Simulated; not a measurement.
# InTb3N, a composed functional: a self-consistent calculation at fixed positions

Program: an electronic-structure code (development build), plane waves with its own PAW datasets. The cell is a known structure type with other elements put in, at an estimated volume. It was generated, and needn't be a real material.

## Input

Lengths are in Å, energies in eV and positions fractional. Keys for the starting density, mixing and convergence are left out.

```yaml
crystal:
  lattice:
    - [4.745033, 0.0, 0.0]
    - [0.0, 4.745033, 0.0]
    - [0.0, 0.0, 4.745033]
  atoms:
    - { symbol: In, position: [0.0, 0.0, 0.0] }
    - { symbol: Tb, position: [0.5, 0.5, 0.0], spin: 6.0 }
    - { symbol: Tb, position: [0.0, 0.5, 0.5], spin: 6.0 }
    - { symbol: Tb, position: [0.5, 0.0, 0.5], spin: 6.0 }
    - { symbol: "N", position: [0.5, 0.5, 0.5] }
kpoints:
  mp_grid: { grid: [4, 4, 4], shift: [0, 0, 0] }
magnetization:
  spin_polarized: true
scf:
  occupations: { method: fermi_dirac }
hamiltonian:
  pseudopotentials: { kind: paw }
  xc: { exchange: pbe, correlation: pbe, exx: { coeff: 0.384 } }
basis:
  ecutwfc: 420
```

## Result

- Free energy: -35824.0038 eV per cell, -7164.8008 eV per atom (its zero depends on the PAW datasets)
- Energy extrapolated to zero smearing: -35823.9938 eV per cell
- Valence electrons: 75
- k-points at the start of the run: 10
- Spin: collinear
- Total spin moment of the cell: about 18.6 μB

Electrons near each atom are the smooth valence density's integral over a sphere (radii in Å: In 1.40, Tb 1.40, N 1.02). The spheres may overlap, only waves up to 11 Å⁻¹ are summed, and the values aren't ionic charges. The spin moments are the program's own, from other spheres that don't overlap.

| Atom | Electrons | Spin moment, μB |
|---|---|---|
| In 1 | 11.62 | -0.11 |
| Tb 2 | 16.80 | 6.02 |
| Tb 3 | 16.80 | 6.02 |
| Tb 4 | 16.80 | 6.02 |
| N 5 | 4.98 | -0.13 |

Long-wave Fourier components of the smooth valence density, as its integral over the cell times exp(-iG·r), in electrons:

| h k l | d, Å | Re | Im |
|---|---|---|---|
| 0 0 1 | 4.745 | -9.07 | 0.00 |
| 0 1 0 | 4.745 | -9.07 | 0.00 |
| 1 0 0 | 4.745 | -9.07 | 0.00 |
| 0 1 1 | 3.355 | -0.27 | 0.00 |
| 0 1 -1 | 3.355 | -0.27 | 0.00 |
| 1 0 1 | 3.355 | -0.27 | 0.00 |
| 1 0 -1 | 3.355 | -0.27 | 0.00 |
| 1 1 0 | 3.355 | -0.27 | 0.00 |
| 1 -1 0 | 3.355 | -0.27 | 0.00 |
| 1 1 1 | 2.740 | 35.5 | 0.00 |
| 1 1 -1 | 2.740 | 35.5 | 0.00 |
| 1 -1 1 | 2.740 | 35.5 | 0.00 |
| 1 -1 -1 | 2.740 | 35.5 | 0.00 |
| 0 0 2 | 2.373 | 36.6 | 0.00 |

This state isn't known to be the ground state. An open f shell has many self-consistent states, and a run often ends in a higher one.
